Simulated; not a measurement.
# F6ZrSn, PBE: a self-consistent calculation at fixed positions

Program: an electronic-structure code (development build), plane waves with its own PAW datasets. The cell is a known structure type with other elements put in, at an estimated volume. It was generated, and needn't be a real material.

## Input

Lengths are in Å, energies in eV and positions fractional. Keys for the starting density, mixing and convergence are left out.

```yaml
crystal:
  lattice:
    - [0.0, 4.189, 4.189]
    - [4.189, 0.0, 4.189]
    - [4.189, 4.189, 0.0]
  atoms:
    - { symbol: F, position: [0.24575, 0.75425, 0.24575] }
    - { symbol: F, position: [0.24575, 0.75425, 0.75425] }
    - { symbol: F, position: [0.75425, 0.24575, 0.75425] }
    - { symbol: F, position: [0.75425, 0.24575, 0.24575] }
    - { symbol: F, position: [0.24575, 0.24575, 0.75425] }
    - { symbol: F, position: [0.75425, 0.75425, 0.24575] }
    - { symbol: Zr, position: [0.0, 0.0, 0.0] }
    - { symbol: Sn, position: [0.5, 0.5, 0.5] }
kpoints:
  mp_grid: { grid: [4, 4, 4], shift: [0.0, 0.0, 0.0] }
magnetization:
  spin_polarized: false
scf:
  occupations: { method: fermi_dirac }
  lower_state_search: "off"
hamiltonian:
  pseudopotentials: { kind: paw }
  xc: pbe
basis:
  ecutwfc: 420
```

## Result

- Free energy: -15065.1953 eV per cell, -1883.1494 eV per atom (its zero depends on the PAW datasets)
- Energy extrapolated to zero smearing: -15065.1942 eV per cell
- Valence electrons: 68
- k-points at the start of the run: 8
- Spin: not polarised

Electrons near each atom are the smooth valence density's integral over a sphere (radii in Å: F 0.96, Zr 1.40, Sn 1.40). The spheres may overlap, only waves up to 11 Å⁻¹ are summed, and the values aren't ionic charges.

| Atom | Electrons |
|---|---|
| F 1 | 6.75 |
| F 2 | 6.75 |
| F 3 | 6.75 |
| F 4 | 6.75 |
| F 5 | 6.75 |
| F 6 | 6.75 |
| Zr 7 | 10.23 |
| Sn 8 | 12.45 |

Long-wave Fourier components of the smooth valence density, as its integral over the cell times exp(-iG·r), in electrons:

| h k l | d, Å | Re | Im |
|---|---|---|---|
| 0 0 1 | 4.837 | -1.37 | 0.00 |
| 0 1 0 | 4.837 | -1.37 | 0.00 |
| 1 0 0 | 4.837 | -1.37 | 0.00 |
| 1 1 1 | 4.837 | -1.37 | 0.00 |
| 0 1 1 | 4.189 | 30.3 | 0.00 |
| 1 0 1 | 4.189 | 30.3 | 0.00 |
| 1 1 0 | 4.189 | 30.3 | 0.00 |
| 0 1 -1 | 2.962 | 2.88 | 0.00 |
| 1 0 -1 | 2.962 | 2.88 | 0.00 |
| 1 1 2 | 2.962 | 2.88 | 0.00 |
| 1 2 1 | 2.962 | 2.88 | 0.00 |
| 1 -1 0 | 2.962 | 2.88 | 0.00 |
| 2 1 1 | 2.962 | 2.88 | 0.00 |
| 0 1 2 | 2.526 | -2.53 | 0.00 |

This state isn't known to be the ground state.
